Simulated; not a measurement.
# K10, a composed functional: a self-consistent calculation at fixed positions

Program: an electronic-structure code (development build), plane waves with its own PAW datasets. The system is an isolated atom, molecule or cluster in a periodic box.

## Input

Lengths are in Å, energies in eV and positions fractional. Keys for the starting density, mixing and convergence are left out.

```yaml
crystal:
  lattice:
    - [19.353669, 0.0, 0.0]
    - [0.0, 16.516566, 0.0]
    - [0.0, 0.0, 18.916546]
  atoms:
    - { symbol: K, position: [0.487751606, 0.51037884, 0.467614244] }
    - { symbol: K, position: [0.391654904, 0.479700889, 0.289493277] }
    - { symbol: K, position: [0.606061718, 0.660654885, 0.40412551] }
    - { symbol: K, position: [0.369406721, 0.347918975, 0.53667171] }
    - { symbol: K, position: [0.604066041, 0.331558803, 0.410029001] }
    - { symbol: K, position: [0.717045235, 0.49559747, 0.339728166] }
    - { symbol: K, position: [0.580816132, 0.525454001, 0.644614231] }
    - { symbol: K, position: [0.373069266, 0.668441197, 0.528347077] }
    - { symbol: K, position: [0.46045442, 0.365554942, 0.710506723] }
    - { symbol: K, position: [0.282954765, 0.652692397, 0.351890331] }
kpoints:
  mp_grid: { grid: [1, 1, 1], shift: [0, 0, 0] }
magnetization:
  spin_polarized: false
scf:
  occupations: { method: fermi_dirac, width: 0.0482 }
hamiltonian:
  pseudopotentials: { kind: paw }
  xc:
    exchange: pbe
    correlation: pbe
    exx: { coeff: 0.145, omega: 0.268 }
basis:
  ecutwfc: 420
```

## Result

- Free energy: -15377.9119 eV per cell, -1537.7912 eV per atom (its zero depends on the PAW datasets)
- Valence electrons: 90
- k-points at the start of the run: 1
- Spin: not polarised

Electrons near each atom are the smooth valence density's integral over a sphere (radii in Å: K 1.40). The spheres may overlap, only waves up to 11 Å⁻¹ are summed, and the values aren't ionic charges.

| Atom | Electrons |
|---|---|
| K 1 | 7.83 |
| K 2 | 7.80 |
| K 3 | 7.81 |
| K 4 | 7.80 |
| K 5 | 7.80 |
| K 6 | 7.81 |
| K 7 | 7.80 |
| K 8 | 7.80 |
| K 9 | 7.81 |
| K 10 | 7.81 |

Long-wave Fourier components of the smooth valence density, as its integral over the cell times exp(-iG·r), in electrons:

| h k l | d, Å | Re | Im |
|---|---|---|---|
| 1 0 0 | 19.354 | -61.6 | -6.05 |
| 0 0 1 | 18.916 | -60.3 | -15.5 |
| 0 1 0 | 16.517 | -64.0 | 1.50 |
| 1 0 1 | 13.528 | 43.9 | 6.10 |
| 1 0 -1 | 13.528 | 39.8 | 1.62 |
| 1 1 0 | 12.563 | 48.7 | 4.65 |
| 1 -1 0 | 12.563 | 39.6 | -2.66 |
| 0 1 1 | 12.441 | 50.9 | 8.13 |
| 0 1 -1 | 12.441 | 30.9 | -15.7 |
| 1 1 1 | 10.466 | -38.5 | -8.48 |
| 1 1 -1 | 10.466 | -26.5 | 9.18 |
| 1 -1 1 | 10.466 | -20.0 | 4.53 |
| 1 -1 -1 | 10.466 | -30.5 | -5.95 |
| 2 0 0 | 9.677 | 10.0 | 6.82 |

This state isn't known to be the ground state.
